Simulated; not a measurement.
# Cu2Se4, LDA with spin-orbit coupling: a self-consistent calculation at fixed positions

Program: an electronic-structure code (development build), plane waves with its own PAW datasets. The cell is strained, with displaced atoms. It was generated, and needn't be a real material.

## Input

Lengths are in Å, energies in eV and positions fractional. Keys for the starting density, mixing and convergence are left out.

```yaml
crystal:
  lattice:
    - [5.036847, -0.013144, 0.013367]
    - [-0.016235, 6.397504, -0.043034]
    - [0.009989, -0.026035, 3.804567]
  atoms:
    - { symbol: Cu, position: [0.999113, 0.995688, 0.967135] }
    - { symbol: Cu, position: [0.491265, 0.562581, 0.586676] }
    - { symbol: Se, position: [0.211128, 0.35488, 0.082576] }
    - { symbol: Se, position: [0.815186, 0.639958, 0.978506] }
    - { symbol: Se, position: [0.69902, 0.09668, 0.408386] }
    - { symbol: Se, position: [0.335234, 0.901125, 0.476039] }
kpoints:
  mp_grid: { grid: [4, 3, 5], shift: [0.5, 0.5, 0.5] }
magnetization:
  noncollinear: true
  spin_orbit: true
scf:
  occupations: { method: fermi_dirac, width: 0.0485 }
hamiltonian:
  pseudopotentials: { kind: paw_fr }
  xc: lda
basis:
  ecutwfc: 420
```

## Result

- Free energy: -34645.2379 eV per cell, -5774.2063 eV per atom (its zero depends on the PAW datasets)
- Energy extrapolated to zero smearing: -34645.2219 eV per cell
- Valence electrons: 102
- k-points at the start of the run: 30
- Spin: spinor wavefunctions, with every site's spin moment under 0.01 μB

Electrons near each atom are the smooth valence density's integral over a sphere (radii in Å: Cu 1.40, Se 1.40). The spheres may overlap, only waves up to 11 Å⁻¹ are summed, and the values aren't ionic charges.

| Atom | Electrons |
|---|---|
| Cu 1 | 18.61 |
| Cu 2 | 18.53 |
| Se 3 | 14.80 |
| Se 4 | 14.91 |
| Se 5 | 15.08 |
| Se 6 | 15.14 |

Long-wave Fourier components of the smooth valence density, as its integral over the cell times exp(-iG·r), in electrons:

| h k l | d, Å | Re | Im |
|---|---|---|---|
| 0 1 0 | 6.397 | 6.84 | 7.14 |
| 1 0 0 | 5.037 | -2.48 | -0.33 |
| 1 -1 0 | 3.967 | 22.6 | 7.76 |
| 1 1 0 | 3.948 | 12.3 | -3.72 |
| 0 0 1 | 3.804 | 2.35 | -1.48 |
| 0 1 -1 | 3.289 | 7.63 | 3.38 |
| 0 1 1 | 3.251 | -14.8 | -12.9 |
| 0 2 0 | 3.199 | 28.1 | -9.84 |
| 1 0 1 | 3.043 | 39.8 | -0.53 |
| 1 0 -1 | 3.028 | 43.6 | 4.66 |
| 1 -1 1 | 2.763 | 34.0 | 4.10 |
| 1 1 -1 | 2.745 | -27.1 | -4.21 |
| 1 1 1 | 2.733 | -10.0 | 18.2 |
| 1 -1 -1 | 2.729 | 24.1 | -21.2 |

This state isn't known to be the ground state.
